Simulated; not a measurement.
# Ag2La2Pb4, a composed functional: a self-consistent calculation at fixed positions

Program: an electronic-structure code (development build), plane waves with its own PAW datasets. The cell is a known structure type with other elements put in, at an estimated volume. It was generated, and needn't be a real material.

## Input

Lengths are in Å, energies in eV and positions fractional. Keys for the starting density, mixing and convergence are left out.

```yaml
crystal:
  lattice:
    - [4.388527, 0.0, 0.0]
    - [0.0, 4.388527, 0.0]
    - [0.0, 0.0, 10.860069]
  atoms:
    - { symbol: Ag, position: [0.75, 0.25, 0.0] }
    - { symbol: Ag, position: [0.25, 0.75, 0.0] }
    - { symbol: La, position: [0.25, 0.25, 0.7651] }
    - { symbol: La, position: [0.75, 0.75, 0.2349] }
    - { symbol: Pb, position: [0.25, 0.25, 0.322] }
    - { symbol: Pb, position: [0.75, 0.75, 0.678] }
    - { symbol: Pb, position: [0.75, 0.25, 0.5] }
    - { symbol: Pb, position: [0.25, 0.75, 0.5] }
kpoints:
  mp_grid: { grid: [4, 4, 2], shift: [0.0, 0.0, 0.5] }
magnetization:
  spin_polarized: false
scf:
  occupations: { method: fermi_dirac }
  lower_state_search: "off"
hamiltonian:
  pseudopotentials: { kind: paw }
  xc: { exchange: { rpw86: 0.79, rpbe: 0.21 }, correlation: pbesol }
basis:
  ecutwfc: 420
```

## Result

- Free energy: -75857.6163 eV per cell, -9482.2020 eV per atom (its zero depends on the PAW datasets)
- Energy extrapolated to zero smearing: -75857.5040 eV per cell
- Valence electrons: 116
- k-points at the start of the run: 6
- Spin: not polarised

Electrons near each atom are the smooth valence density's integral over a sphere (radii in Å: Ag 1.40, La 1.40, Pb 1.40). The spheres may overlap, only waves up to 11 Å⁻¹ are summed, and the values aren't ionic charges.

| Atom | Electrons |
|---|---|
| Ag 1 | 17.98 |
| Ag 2 | 17.98 |
| La 3 | 8.26 |
| La 4 | 8.26 |
| Pb 5 | 12.34 |
| Pb 6 | 12.34 |
| Pb 7 | 12.34 |
| Pb 8 | 12.34 |

Long-wave Fourier components of the smooth valence density, as its integral over the cell times exp(-iG·r), in electrons:

| h k l | d, Å | Re | Im |
|---|---|---|---|
| 0 0 1 | 10.860 | 0.69 | 0.00 |
| 0 0 2 | 5.430 | 26.6 | 0.00 |
| 0 1 1 | 4.069 | -5.50 | 0.00 |
| 0 1 -1 | 4.069 | 5.50 | 0.00 |
| 1 0 1 | 4.069 | -5.50 | 0.00 |
| 1 0 -1 | 4.069 | 5.50 | 0.00 |
| 0 0 3 | 3.620 | 25.3 | 0.00 |
| 0 1 2 | 3.413 | 15.1 | 0.00 |
| 0 1 -2 | 3.413 | -15.1 | 0.00 |
| 1 0 2 | 3.413 | 15.1 | 0.00 |
| 1 0 -2 | 3.413 | -15.1 | 0.00 |
| 1 1 0 | 3.103 | 17.5 | 0.00 |
| 1 -1 0 | 3.103 | -17.5 | 0.00 |
| 1 1 1 | 2.984 | 16.0 | 0.00 |

This state isn't known to be the ground state.
